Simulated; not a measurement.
# ScCd, PBE: a self-consistent calculation at fixed positions

Program: an electronic-structure code (development build), plane waves with its own PAW datasets. The cell is a known structure type with other elements put in, then strained and with its atoms displaced. It was generated, and needn't be a real material.

## Input

Lengths are in Å, energies in eV and positions fractional. Keys for the starting density, mixing and convergence are left out.

```yaml
crystal:
  lattice:
    - [3.431275, 0.00598, 0.006014]
    - [0.00598, 3.137536, 0.038231]
    - [0.006014, 0.038231, 3.400385]
  atoms:
    - { symbol: Sc, position: [0.024149, 0.045821, 0.084827] }
    - { symbol: Cd, position: [0.440089, 0.518318, 0.451223] }
kpoints:
  mp_grid: { grid: [5, 6, 5], shift: [0.0, 0.5, 0.0] }
magnetization:
  spin_polarized: false
scf:
  occupations: { method: fermi_dirac }
  lower_state_search: "off"
hamiltonian:
  pseudopotentials: { kind: paw }
  xc: pbe
basis:
  ecutwfc: 420
```

## Result

- Free energy: -10389.3977 eV per cell, -5194.6988 eV per atom (its zero depends on the PAW datasets)
- Energy extrapolated to zero smearing: -10389.3632 eV per cell
- Valence electrons: 31
- k-points at the start of the run: 75
- Spin: not polarised

Electrons near each atom are the smooth valence density's integral over a sphere (radii in Å: Sc 1.40, Cd 1.40). The spheres may overlap, only waves up to 11 Å⁻¹ are summed, and the values aren't ionic charges.

| Atom | Electrons |
|---|---|
| Sc 1 | 9.87 |
| Cd 2 | 19.19 |

Long-wave Fourier components of the smooth valence density, as its integral over the cell times exp(-iG·r), in electrons:

| h k l | d, Å | Re | Im |
|---|---|---|---|
| 1 0 0 | 3.431 | -6.62 | -6.48 |
| 0 0 1 | 3.400 | -7.85 | -8.01 |
| 0 1 0 | 3.137 | -7.47 | -0.28 |
| 1 0 1 | 2.419 | 12.7 | 3.90 |
| 1 0 -1 | 2.411 | 15.9 | 2.69 |
| 0 1 1 | 2.333 | 14.0 | -1.53 |
| 1 1 0 | 2.319 | 14.9 | 0.71 |
| 1 -1 0 | 2.311 | 14.3 | 5.76 |
| 0 1 -1 | 2.279 | 14.4 | -3.19 |
| 1 1 1 | 1.934 | -5.10 | -7.96 |
| 1 -1 -1 | 1.925 | -5.46 | 0.83 |
| 1 1 -1 | 1.899 | -4.71 | 0.74 |
| 1 -1 1 | 1.898 | -2.39 | -7.57 |
| 2 0 0 | 1.716 | 8.46 | 4.09 |

This state isn't known to be the ground state.
